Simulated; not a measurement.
# CrF6K2Re, PBE: a self-consistent calculation at fixed positions

Program: an electronic-structure code (development build), plane waves with its own PAW datasets. The cell is a known structure type with other elements put in, then strained and with its atoms displaced. It was generated, and needn't be a real material.

## Input

Lengths are in Å, energies in eV and positions fractional. Keys for the starting density, mixing and convergence are left out.

```yaml
crystal:
  lattice:
    - [-0.013492, 4.054627, 4.075638]
    - [4.118061, -0.041635, 4.103781]
    - [4.086086, 4.050795, -0.00966]
  atoms:
    - { symbol: Cr, position: [0.997429, 0.016211, 0.989361] }
    - { symbol: F, position: [0.777142, 0.214528, 0.231806] }
    - { symbol: F, position: [0.230703, 0.755887, 0.241067] }
    - { symbol: F, position: [0.245413, 0.756763, 0.767476] }
    - { symbol: F, position: [0.776041, 0.229015, 0.762426] }
    - { symbol: F, position: [0.227027, 0.240353, 0.766919] }
    - { symbol: F, position: [0.79227, 0.774467, 0.228273] }
    - { symbol: K, position: [0.233626, 0.250103, 0.264368] }
    - { symbol: K, position: [0.757125, 0.750878, 0.748463] }
    - { symbol: Re, position: [0.504383, 0.511608, 0.496288] }
kpoints:
  mp_grid: { grid: [4, 4, 4], shift: [0.5, 0.0, 0.0] }
magnetization:
  spin_polarized: false
scf:
  occupations: { method: fermi_dirac }
  lower_state_search: "off"
hamiltonian:
  pseudopotentials: { kind: paw }
  xc: pbe
basis:
  ecutwfc: 420
```

## Result

- Free energy: -22171.0192 eV per cell, -2217.1019 eV per atom (its zero depends on the PAW datasets)
- Energy extrapolated to zero smearing: -22170.8532 eV per cell
- Valence electrons: 89
- k-points at the start of the run: 32
- Spin: not polarised

Electrons near each atom are the smooth valence density's integral over a sphere (radii in Å: Cr 1.40, F 0.96, K 1.40, Re 1.40). The spheres may overlap, only waves up to 11 Å⁻¹ are summed, and the values aren't ionic charges.

| Atom | Electrons |
|---|---|
| Cr 1 | 14.95 |
| F 2 | 6.76 |
| F 3 | 6.74 |
| F 4 | 6.74 |
| F 5 | 6.77 |
| F 6 | 6.75 |
| F 7 | 6.76 |
| K 8 | 7.85 |
| K 9 | 7.85 |
| Re 10 | 13.47 |

Long-wave Fourier components of the smooth valence density, as its integral over the cell times exp(-iG·r), in electrons:

| h k l | d, Å | Re | Im |
|---|---|---|---|
| 0 1 0 | 4.764 | 4.15 | -0.16 |
| 1 0 0 | 4.721 | 6.72 | 0.24 |
| 0 0 1 | 4.715 | 3.17 | 0.51 |
| 1 1 1 | 4.700 | 5.57 | 0.51 |
| 0 1 1 | 4.109 | 21.7 | -1.40 |
| 1 1 0 | 4.094 | 21.9 | -0.53 |
| 1 0 1 | 4.073 | 21.4 | -0.02 |
| 1 -1 0 | 2.909 | 16.8 | 4.03 |
| 1 2 1 | 2.907 | 17.1 | -1.56 |
| 0 1 -1 | 2.901 | 16.4 | -0.99 |
| 1 0 -1 | 2.894 | 16.9 | 1.23 |
| 1 1 2 | 2.877 | 16.5 | -1.63 |
| 2 1 1 | 2.874 | 17.3 | 0.32 |
| 0 2 1 | 2.487 | 0.28 | -0.99 |

This state isn't known to be the ground state.
